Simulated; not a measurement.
# In2P2Bi2, r2SCAN: a self-consistent calculation at fixed positions

Program: an electronic-structure code (development build), plane waves with its own PAW datasets. The cell is a known structure type with other elements put in, then strained and with its atoms displaced. It was generated, and needn't be a real material.

## Input

Lengths are in Å, energies in eV and positions fractional. Keys for the starting density, mixing and convergence are left out.

```yaml
crystal:
  lattice:
    - [4.174126, 0.044703, -0.114165]
    - [0.044703, 4.102156, 0.054506]
    - [-0.212889, 0.10164, 7.877151]
  atoms:
    - { symbol: In, position: [0.971586, 0.984736, 0.001311] }
    - { symbol: In, position: [0.400898, 0.47053, 0.006424] }
    - { symbol: P, position: [0.056957, 0.543939, 0.164791] }
    - { symbol: P, position: [0.560522, 0.057934, 0.803034] }
    - { symbol: Bi, position: [0.020717, 0.510032, 0.646767] }
    - { symbol: Bi, position: [0.527031, 0.01206, 0.36811] }
kpoints:
  mp_grid: { grid: [4, 5, 3], shift: [0.0, 0.5, 0.0] }
magnetization:
  spin_polarized: false
scf:
  occupations: { method: fermi_dirac }
  lower_state_search: "off"
hamiltonian:
  pseudopotentials: { kind: paw }
  xc: r2scan
basis:
  ecutwfc: 500
```

## Result

- Free energy: -37557.0865 eV per cell, -6259.5144 eV per atom (its zero depends on the PAW datasets)
- Energy extrapolated to zero smearing: -37557.0341 eV per cell
- Valence electrons: 66
- k-points at the start of the run: 31
- Spin: not polarised

Electrons near each atom are the smooth valence density's integral over a sphere (radii in Å: In 1.40, P 1.39, Bi 1.40). The spheres may overlap, only waves up to 11 Å⁻¹ are summed, and the values aren't ionic charges.

| Atom | Electrons |
|---|---|
| In 1 | 12.05 |
| In 2 | 12.20 |
| P 3 | 5.38 |
| P 4 | 4.69 |
| Bi 5 | 12.72 |
| Bi 6 | 12.69 |

Long-wave Fourier components of the smooth valence density, as its integral over the cell times exp(-iG·r), in electrons:

| h k l | d, Å | Re | Im |
|---|---|---|---|
| 0 0 1 | 7.866 | 9.96 | 0.58 |
| 1 0 0 | 4.169 | 1.76 | -3.39 |
| 0 1 0 | 4.100 | -0.01 | -1.21 |
| 0 0 2 | 3.933 | 11.3 | -1.27 |
| 1 0 -1 | 3.770 | 2.39 | -14.6 |
| 0 1 1 | 3.677 | -0.65 | -10.4 |
| 1 0 1 | 3.603 | 2.87 | 6.17 |
| 0 1 -1 | 3.596 | -1.41 | 9.13 |
| 1 1 0 | 2.957 | -5.50 | 13.1 |
| 1 0 -2 | 2.942 | 3.95 | 13.9 |
| 1 -1 0 | 2.891 | -4.57 | 5.10 |
| 0 1 2 | 2.878 | 2.76 | 17.0 |
| 0 1 -2 | 2.801 | -0.59 | -17.3 |
| 1 0 2 | 2.786 | -2.92 | -18.7 |

This state isn't known to be the ground state.
